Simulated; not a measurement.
# Ti4O6, PBEsol: a self-consistent calculation at fixed positions

Program: an electronic-structure code (development build), plane waves with its own PAW datasets. The cell is strained, with displaced atoms. It was generated, and needn't be a real material.

## Input

Lengths are in Å, energies in eV and positions fractional. Keys for the starting density, mixing and convergence are left out.

```yaml
crystal:
  lattice:
    - [5.402108, 0.03261232, -0.00290643]
    - [2.98292903, 4.56619719, -0.01185895]
    - [2.96300893, 1.61671677, 4.26006187]
  atoms:
    - { symbol: Ti, position: [0.09903106, 0.1023239, 0.09751796] }
    - { symbol: Ti, position: [0.40544554, 0.40914877, 0.39012124] }
    - { symbol: Ti, position: [0.91857703, 0.88090617, 0.89480905] }
    - { symbol: Ti, position: [0.61328919, 0.62261438, 0.56535926] }
    - { symbol: O, position: [0.70067379, 0.80619072, 0.25898632] }
    - { symbol: O, position: [0.26889197, 0.68827939, 0.78072574] }
    - { symbol: O, position: [0.81487263, 0.21121143, 0.70743903] }
    - { symbol: O, position: [0.30965906, 0.17107885, 0.77461125] }
    - { symbol: O, position: [0.7442475, 0.30848326, 0.1965041] }
    - { symbol: O, position: [0.20225348, 0.76935061, 0.29313265] }
kpoints:
  mp_grid: { grid: [4, 4, 4], shift: [0.5, 0.0, 0.0] }
magnetization:
  spin_polarized: false
scf:
  occupations: { method: fermi_dirac, width: 0.0583 }
  lower_state_search: "off"
hamiltonian:
  pseudopotentials: { kind: paw }
  xc: pbesol
basis:
  ecutwfc: 420
```

## Result

- Free energy: -13242.2746 eV per cell, -1324.2275 eV per atom (its zero depends on the PAW datasets)
- Energy extrapolated to zero smearing: -13242.2640 eV per cell
- Valence electrons: 84
- k-points at the start of the run: 32
- Spin: not polarised

Electrons near each atom are the smooth valence density's integral over a sphere (radii in Å: Ti 1.40, O 0.95). The spheres may overlap, only waves up to 11 Å⁻¹ are summed, and the values aren't ionic charges.

| Atom | Electrons |
|---|---|
| Ti 1 | 16.38 |
| Ti 2 | 14.90 |
| Ti 3 | 15.77 |
| Ti 4 | 15.72 |
| O 5 | 6.70 |
| O 6 | 6.41 |
| O 7 | 6.26 |
| O 8 | 6.33 |
| O 9 | 6.44 |
| O 10 | 6.42 |

Long-wave Fourier components of the smooth valence density, as its integral over the cell times exp(-iG·r), in electrons:

| h k l | d, Å | Re | Im |
|---|---|---|---|
| 1 1 1 | 4.539 | -1.56 | -0.23 |
| 0 0 1 | 4.265 | -0.24 | -1.59 |
| 0 1 0 | 4.262 | 2.15 | 2.50 |
| 1 0 0 | 4.218 | 0.21 | -0.08 |
| 1 1 0 | 3.752 | 19.0 | -1.28 |
| 0 1 1 | 3.737 | 18.4 | -0.09 |
| 1 0 1 | 3.723 | 20.9 | -0.22 |
| 1 2 1 | 2.721 | -29.9 | 0.52 |
| 1 1 2 | 2.712 | -28.9 | -4.16 |
| 2 1 1 | 2.693 | -29.0 | 2.34 |
| 0 1 -1 | 2.595 | 17.2 | -4.94 |
| 1 0 -1 | 2.580 | 16.8 | -3.64 |
| 1 -1 0 | 2.569 | 17.7 | -0.30 |
| 1 2 2 | 2.331 | 0.21 | -1.32 |

This state isn't known to be the ground state.
